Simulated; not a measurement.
# Sc3Ag3Sn3, PBE: a self-consistent calculation at fixed positions

Program: an electronic-structure code (development build), plane waves with its own PAW datasets. The cell is strained, with displaced atoms. It was generated, and needn't be a real material.

## Input

Lengths are in Å, energies in eV and positions fractional. Keys for the starting density, mixing and convergence are left out.

```yaml
crystal:
  lattice:
    - [3.541718, 6.12072, -0.002702]
    - [-3.517348, 6.10665, -0.00121]
    - [-0.000914, -0.001384, 4.331157]
  atoms:
    - { symbol: Sc, position: [0.563191, 0.440496, 0.492468] }
    - { symbol: Sc, position: [0.443419, 0.995907, 0.48184] }
    - { symbol: Sc, position: [0.991401, 0.553965, 0.509334] }
    - { symbol: Ag, position: [0.245034, 0.761017, 0.009996] }
    - { symbol: Ag, position: [0.750764, 0.992416, 0.017002] }
    - { symbol: Ag, position: [0.993742, 0.245136, 0.014923] }
    - { symbol: Sn, position: [0.664302, 0.678492, 0.997729] }
    - { symbol: Sn, position: [0.348906, 0.326258, 0.019396] }
    - { symbol: Sn, position: [0.017688, 0.989692, 0.485944] }
kpoints:
  mp_grid: { grid: [3, 3, 4], shift: [0.0, 0.5, 0.0] }
magnetization:
  spin_polarized: false
scf:
  occupations: { method: methfessel_paxton, width: 0.0178 }
  lower_state_search: "off"
hamiltonian:
  pseudopotentials: { kind: paw }
  xc: pbe
basis:
  ecutwfc: 420
```

## Result

- Free energy: -47255.4108 eV per cell, -5250.6012 eV per atom (its zero depends on the PAW datasets)
- Energy extrapolated to zero smearing: -47255.4107 eV per cell
- Valence electrons: 132
- k-points at the start of the run: 19
- Spin: not polarised

Electrons near each atom are the smooth valence density's integral over a sphere (radii in Å: Sc 1.40, Ag 1.40, Sn 1.40). The spheres may overlap, only waves up to 11 Å⁻¹ are summed, and the values aren't ionic charges.

| Atom | Electrons |
|---|---|
| Sc 1 | 9.43 |
| Sc 2 | 9.50 |
| Sc 3 | 9.43 |
| Ag 4 | 18.24 |
| Ag 5 | 18.26 |
| Ag 6 | 18.20 |
| Sn 7 | 12.57 |
| Sn 8 | 12.51 |
| Sn 9 | 12.44 |

Long-wave Fourier components of the smooth valence density, as the integral over the cell of the density times exp(-iG·r), in electrons:

| h k l | d, Å | Re | Im |
|---|---|---|---|
| 1 0 0 | 6.124 | 8.35 | 0.76 |
| 1 1 0 | 6.114 | 9.10 | -1.57 |
| 0 1 0 | 6.103 | 11.8 | 1.65 |
| 0 0 1 | 4.331 | 32.4 | -6.98 |
| 1 0 -1 | 3.537 | 1.87 | 1.37 |
| 2 1 0 | 3.536 | 7.01 | -22.5 |
| 1 1 -1 | 3.535 | 1.30 | 2.44 |
| 1 0 1 | 3.535 | 0.59 | 1.27 |
| 1 1 1 | 3.533 | 2.92 | -0.09 |
| 0 1 1 | 3.532 | 2.35 | -2.55 |
| 0 1 -1 | 3.532 | 5.71 | 3.14 |
| 1 -1 0 | 3.530 | 6.14 | 14.5 |
| 1 2 0 | 3.524 | 6.69 | 15.9 |
| 2 0 0 | 3.062 | 4.26 | -0.64 |

This state isn't known to be the ground state.
